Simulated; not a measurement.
# Tm6Y2O6, BLYP: a self-consistent calculation at fixed positions

Program: an electronic-structure code (development build), plane waves with its own PAW datasets. The cell is a known structure type with other elements put in, at an estimated volume. It was generated, and needn't be a real material.

## Input

Lengths are in Å, energies in eV and positions fractional. Keys for the starting density, mixing and convergence are left out.

```yaml
crystal:
  lattice:
    - [0.0, 3.766671, 0.0]
    - [6.413905, -1.883336, 0.0]
    - [-0.953522, 1.883336, -10.098779]
  atoms:
    - { symbol: Tm, position: [0.11969, 0.79598, 0.5566] }
    - { symbol: Tm, position: [0.88031, 0.20402, 0.4434] }
    - { symbol: Tm, position: [0.3433, 0.89338, 0.20678] }
    - { symbol: Tm, position: [0.6567, 0.10662, 0.79322] }
    - { symbol: Tm, position: [0.87231, 0.6449, 0.90028] }
    - { symbol: Tm, position: [0.12769, 0.3551, 0.09972] }
    - { symbol: "Y", position: [0.38102, 0.44304, 0.681] }
    - { symbol: "Y", position: [0.61898, 0.55696, 0.319] }
    - { symbol: O, position: [0.3101, 0.0292, 0.409] }
    - { symbol: O, position: [0.6899, 0.9708, 0.591] }
    - { symbol: O, position: [0.3346, 0.6872, 0.018] }
    - { symbol: O, position: [0.6654, 0.3128, 0.982] }
    - { symbol: O, position: [0.935, 0.069, 0.199] }
    - { symbol: O, position: [0.065, 0.931, 0.801] }
kpoints:
  mp_grid: { grid: [5, 3, 2], shift: [0.5, 0.0, 0.5] }
magnetization:
  spin_polarized: false
scf:
  occupations: { method: fermi_dirac, width: 0.0276 }
  lower_state_search: "off"
hamiltonian:
  pseudopotentials: { kind: paw }
  xc: blyp
basis:
  ecutwfc: 420
```

## Result

- Free energy: -88758.0021 eV per cell, -6339.8573 eV per atom (its zero depends on the PAW datasets)
- Energy extrapolated to zero smearing: -88757.9119 eV per cell
- Valence electrons: 196
- k-points at the start of the run: 15
- Spin: not polarised

Electrons near each atom are the smooth valence density's integral over a sphere (radii in Å: Tm 1.40, Y 1.40, O 0.95). The spheres may overlap, only waves up to 11 Å⁻¹ are summed, and the values aren't ionic charges.

| Atom | Electrons |
|---|---|
| Tm 1 | 21.15 |
| Tm 2 | 21.15 |
| Tm 3 | 21.25 |
| Tm 4 | 21.25 |
| Tm 5 | 21.18 |
| Tm 6 | 21.18 |
| Y 7 | 9.09 |
| Y 8 | 9.09 |
| O 9 | 5.78 |
| O 10 | 5.78 |
| O 11 | 5.70 |
| O 12 | 5.70 |
| O 13 | 5.72 |
| O 14 | 5.72 |

Long-wave Fourier components of the smooth valence density, as its integral over the cell times exp(-iG·r), in electrons:

| h k l | d, Å | Re | Im |
|---|---|---|---|
| 0 0 1 | 10.099 | 3.15 | 0.00 |
| 0 1 0 | 6.386 | 19.0 | 0.00 |
| 0 1 -1 | 5.642 | -18.9 | 0.00 |
| 0 1 1 | 5.182 | -32.4 | 0.00 |
| 0 0 2 | 5.049 | 4.38 | 0.00 |
| 0 1 -2 | 4.155 | -27.2 | 0.00 |
| 0 1 2 | 3.791 | -17.4 | 0.00 |
| 1 0 0 | 3.573 | 21.6 | 0.00 |
| 1 -1 1 | 3.573 | 21.6 | 0.00 |
| 1 0 1 | 3.540 | -33.4 | 0.00 |
| 1 -1 0 | 3.540 | -33.4 | 0.00 |
| 0 0 3 | 3.366 | -37.0 | 0.00 |
| 1 0 -1 | 3.219 | 23.3 | 0.00 |
| 1 -1 2 | 3.219 | 23.3 | 0.00 |

This state isn't known to be the ground state.
